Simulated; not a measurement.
# K2Sn2Sb2, r2SCAN: a self-consistent calculation at fixed positions

Program: an electronic-structure code (development build), plane waves with its own PAW datasets. The cell is a slab in vacuum. It was generated, and needn't be a real material.

## Input

Lengths are in Å, energies in eV and positions fractional. Keys for the starting density, mixing and convergence are left out.

```yaml
crystal:
  lattice:
    - [7.690147, 0.0, 0.0]
    - [3.844774, -12.899843, 0.0]
    - [0.0, 0.0, 18.82791979]
  atoms:
    - { symbol: K, position: [0.781478, 0.72538, 0.5485428] }
    - { symbol: K, position: [0.856029, 0.214736, 0.48481886] }
    - { symbol: Sn, position: [0.299408, 0.016735, 0.51964392] }
    - { symbol: Sn, position: [0.054431, 0.501237, 0.4514572] }
    - { symbol: Sb, position: [0.445766, 0.401596, 0.4679751] }
    - { symbol: Sb, position: [0.022872, 0.907408, 0.5245598] }
kpoints:
  mp_grid: { grid: [3, 2, 1], shift: [0.5, 0.5, 0.0] }
magnetization:
  spin_polarized: false
scf:
  occupations: { method: fermi_dirac }
  lower_state_search: "off"
hamiltonian:
  pseudopotentials: { kind: paw }
  xc: r2scan
efield:
  axis: 3
  dipole_correction: true
  amplitude: 0.225
basis:
  ecutwfc: 500
```

## Result

- Free energy: -28156.9855 eV per cell, -4692.8309 eV per atom (its zero depends on the PAW datasets)
- Energy extrapolated to zero smearing: -28156.9778 eV per cell
- Valence electrons: 76
- k-points at the start of the run: 3
- Spin: not polarised

Electrons near each atom are the smooth valence density's integral over a sphere (radii in Å: K 1.40, Sn 1.40, Sb 1.40). The spheres may overlap, only waves up to 11 Å⁻¹ are summed, and the values aren't ionic charges.

| Atom | Electrons |
|---|---|
| K 1 | 7.78 |
| K 2 | 7.79 |
| Sn 3 | 12.01 |
| Sn 4 | 12.02 |
| Sb 5 | 12.93 |
| Sb 6 | 12.95 |

Long-wave Fourier components of the smooth valence density, as its integral over the cell times exp(-iG·r), in electrons:

| h k l | d, Å | Re | Im |
|---|---|---|---|
| 0 0 1 | 18.828 | -73.0 | -1.53 |
| 0 1 0 | 12.900 | 0.79 | -1.69 |
| 0 1 1 | 10.642 | -7.23 | 11.2 |
| 0 1 -1 | 10.642 | 4.37 | -7.46 |
| 0 0 2 | 9.414 | 64.7 | 2.63 |
| 0 1 2 | 7.604 | 13.9 | -19.7 |
| 0 1 -2 | 7.604 | -7.61 | 14.8 |
| 1 0 0 | 7.370 | 14.9 | -9.43 |
| 1 1 0 | 7.370 | 2.83 | 7.02 |
| 1 0 1 | 6.863 | -16.2 | 9.85 |
| 1 0 -1 | 6.863 | -12.2 | 8.49 |
| 1 1 1 | 6.863 | 0.24 | -6.13 |
| 1 1 -1 | 6.863 | -6.89 | -6.80 |
| 0 2 0 | 6.450 | 20.0 | 16.6 |

This state isn't known to be the ground state.
